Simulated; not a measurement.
# VRb2F6, PBE +U: a self-consistent calculation at fixed positions

Program: an electronic-structure code (development build), plane waves with its own PAW datasets. The cell is a known structure type with other elements put in, at an estimated volume. It was generated, and needn't be a real material.

## Input

Lengths are in Å, energies in eV and positions fractional. Keys for the starting density, mixing and convergence are left out.

```yaml
crystal:
  lattice:
    - [0.0, 4.2621925, 4.2621925]
    - [4.2621925, 0.0, 4.2621925]
    - [4.2621925, 4.2621925, 0.0]
  symmetry: { detect: false, time_reversal: true }
  atoms:
    - { symbol: V, position: [0.0, 0.0, 0.0], spin: 1.0 }
    - { symbol: Rb, position: [0.25, 0.25, 0.25] }
    - { symbol: Rb, position: [0.75, 0.75, 0.75] }
    - { symbol: F, position: [0.780936102, 0.219063898, 0.219063898] }
    - { symbol: F, position: [0.219063898, 0.780936102, 0.780936102] }
    - { symbol: F, position: [0.219063898, 0.780936102, 0.219063898] }
    - { symbol: F, position: [0.780936102, 0.219063898, 0.780936102] }
    - { symbol: F, position: [0.219063898, 0.219063898, 0.780936102] }
    - { symbol: F, position: [0.780936102, 0.780936102, 0.219063898] }
kpoints:
  mp_grid: { grid: [4, 4, 4], shift: [0.0, 0.0, 0.0] }
magnetization:
  spin_polarized: true
scf:
  occupations: { method: fermi_dirac }
hamiltonian:
  pseudopotentials: { kind: paw }
  xc: pbe
  hubbard:
    projectors: all-electron-ortho-atomic
    sites: [{ species: V, l: d, u_eff: 4.84 }]
basis:
  ecutwfc: 420
```

## Result

- Free energy: -14303.3885 eV per cell, -1589.2654 eV per atom (its zero depends on the PAW datasets)
- Energy extrapolated to zero smearing: -14303.3885 eV per cell
- Valence electrons: 73
- k-points at the start of the run: 36
- Spin: collinear
- Total spin moment of the cell: about 1.0 μB

Electrons near each atom are the smooth valence density's integral over a sphere (radii in Å: V 1.40, Rb 1.40, F 0.96). The spheres may overlap, only waves up to 11 Å⁻¹ are summed, and the values aren't ionic charges. The spin moments are the program's own, from other spheres that don't overlap.

| Atom | Electrons | Spin moment, μB |
|---|---|---|
| V 1 | 13.57 | 0.80 |
| Rb 2 | 7.46 | 0.00 |
| Rb 3 | 7.46 | 0.00 |
| F 4 | 6.72 | -0.01 |
| F 5 | 6.72 | -0.01 |
| F 6 | 6.72 | 0.01 |
| F 7 | 6.72 | 0.01 |
| F 8 | 6.72 | -0.01 |
| F 9 | 6.72 | -0.01 |

Eigenvalues of the Hubbard occupation matrices (spin up; spin down):

- V 1 3d: 0.17 0.18 0.30 0.31 0.99; 0.11 0.14 0.15 0.27 0.28

Long-wave Fourier components of the smooth valence density, as its integral over the cell times exp(-iG·r), in electrons:

| h k l | d, Å | Re | Im |
|---|---|---|---|
| 0 0 1 | 4.922 | 17.8 | 0.00 |
| 0 1 0 | 4.922 | 17.8 | 0.00 |
| 1 0 0 | 4.922 | 17.8 | 0.00 |
| 1 1 1 | 4.922 | 17.8 | 0.00 |
| 0 1 1 | 4.262 | 11.6 | 0.00 |
| 1 0 1 | 4.262 | 11.5 | 0.00 |
| 1 1 0 | 4.262 | 11.6 | 0.00 |
| 0 1 -1 | 3.014 | 7.10 | 0.00 |
| 1 0 -1 | 3.014 | 7.07 | 0.00 |
| 1 1 2 | 3.014 | 7.10 | 0.00 |
| 1 -1 0 | 3.014 | 7.10 | 0.00 |
| 1 2 1 | 3.014 | 7.22 | 0.00 |
| 2 1 1 | 3.014 | 7.10 | 0.00 |
| 0 1 2 | 2.570 | 5.49 | 0.00 |

This state isn't known to be the ground state.
